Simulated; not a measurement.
# NaSi, PBE: a self-consistent calculation at fixed positions

Program: an electronic-structure code (development build), plane waves with its own PAW datasets. The cell is a known structure type with other elements put in, then strained and with its atoms displaced. It was generated, and needn't be a real material.

## Input

Lengths are in Å, energies in eV and positions fractional. Keys for the starting density, mixing and convergence are left out.

```yaml
crystal:
  lattice:
    - [0.037339, 2.556426, 2.604822]
    - [2.601052, -0.003674, 2.645834]
    - [2.573178, 2.569565, 0.0242]
  atoms:
    - { symbol: Na, position: [0.051149, 0.963194, 0.005996] }
    - { symbol: Si, position: [0.4882, 0.549368, 0.444485] }
kpoints:
  mp_grid: { grid: [6, 6, 6], shift: [0.0, 0.5, 0.5] }
magnetization:
  spin_polarized: false
scf:
  occupations: { method: fermi_dirac }
  lower_state_search: "off"
hamiltonian:
  pseudopotentials: { kind: paw }
  xc: pbe
basis:
  ecutwfc: 420
```

## Result

- Free energy: -2119.2645 eV per cell, -1059.6323 eV per atom (its zero depends on the PAW datasets)
- Energy extrapolated to zero smearing: -2119.2441 eV per cell
- Valence electrons: 13
- k-points at the start of the run: 108
- Spin: not polarised

Electrons near each atom are the smooth valence density's integral over a sphere (radii in Å: Na 1.40, Si 1.40). The spheres may overlap, only waves up to 11 Å⁻¹ are summed, and the values aren't ionic charges.

| Atom | Electrons |
|---|---|
| Na 1 | 8.85 |
| Si 2 | 3.02 |

Long-wave Fourier components of the smooth valence density, as the integral over the cell of the density times exp(-iG·r), in electrons:

| h k l | d, Å | Re | Im |
|---|---|---|---|
| 0 1 0 | 3.009 | 5.49 | 1.84 |
| 1 1 1 | 3.003 | 5.57 | -0.96 |
| 0 0 1 | 2.966 | 5.67 | -0.59 |
| 1 0 0 | 2.946 | 5.28 | -2.16 |
| 1 1 0 | 2.613 | 6.76 | -0.70 |
| 0 1 1 | 2.568 | 6.56 | 1.20 |
| 1 0 1 | 2.565 | 6.24 | -1.89 |
| 1 2 1 | 1.855 | 4.93 | 0.52 |
| 0 1 -1 | 1.836 | 4.74 | 1.34 |
| 2 1 1 | 1.824 | 4.39 | -2.14 |
| 1 1 2 | 1.818 | 4.80 | -0.83 |
| 1 -1 0 | 1.811 | 4.11 | -2.58 |
| 1 0 -1 | 1.809 | 4.64 | -1.35 |
| 1 2 0 | 1.584 | 4.36 | 0.53 |

This state isn't known to be the ground state.
